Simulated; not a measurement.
# PdAg, r2SCAN with spin-orbit coupling: a self-consistent calculation at fixed positions

Program: an electronic-structure code (development build), plane waves with its own PAW datasets. The cell is a known structure type with other elements put in, then strained and with its atoms displaced. It was generated, and needn't be a real material.

## Input

Lengths are in Å, energies in eV and positions fractional. Keys for the starting density, mixing and convergence are left out.

```yaml
crystal:
  lattice:
    - [2.907361, -0.04771, 0.010773]
    - [-0.04771, 2.902856, -0.0164]
    - [0.011333, -0.017252, 3.064012]
  atoms:
    - { symbol: Pd, position: [0.492275, 0.490611, 0.492699], spin: 1, spin_axis: [0.0037, -0.00563, 0.99998] }
    - { symbol: Ag, position: [0.09477, 0.930753, 0.94739] }
kpoints:
  mp_grid: { grid: [6, 6, 6], shift: [0.5, 0.0, 0.0] }
magnetization:
  noncollinear: true
  spin_orbit: true
scf:
  occupations: { method: fermi_dirac }
hamiltonian:
  pseudopotentials: { kind: paw_fr }
  xc: r2scan
basis:
  ecutwfc: 500
```

## Result

- Free energy: -14572.7879 eV per cell, -7286.3939 eV per atom (its zero depends on the PAW datasets)
- Energy extrapolated to zero smearing: -14572.7744 eV per cell
- Valence electrons: 37
- k-points at the start of the run: 216
- Spin: spinor wavefunctions, with every site's spin moment under 0.01 μB

Electrons near each atom are the smooth valence density's integral over a sphere (radii in Å: Pd 1.40, Ag 1.40). The spheres may overlap, only waves up to 11 Å⁻¹ are summed, and the values aren't ionic charges.

| Atom | Electrons |
|---|---|
| Pd 1 | 17.97 |
| Ag 2 | 18.87 |

Long-wave Fourier components of the smooth valence density, as the integral over the cell of the density times exp(-iG·r), in electrons:

| h k l | d, Å | Re | Im |
|---|---|---|---|
| 0 0 1 | 3.064 | 0.24 | 3.62 |
| 1 0 0 | 2.906 | -1.17 | -7.48 |
| 0 1 0 | 2.901 | -0.20 | 4.53 |
| 0 1 -1 | 2.119 | 17.1 | 1.05 |
| 1 0 1 | 2.116 | 16.7 | -1.60 |
| 1 0 -1 | 2.101 | 13.4 | -7.11 |
| 0 1 1 | 2.095 | 14.3 | 6.99 |
| 1 -1 0 | 2.088 | 12.5 | -7.67 |
| 1 1 0 | 2.021 | 15.9 | -0.54 |
| 1 -1 1 | 1.736 | -0.69 | -4.54 |
| 1 -1 -1 | 1.715 | -4.33 | -6.12 |
| 1 1 -1 | 1.689 | 0.13 | -3.36 |
| 1 1 1 | 1.685 | 0.84 | 0.24 |
| 0 0 2 | 1.532 | 8.60 | 3.64 |

This state isn't known to be the ground state.
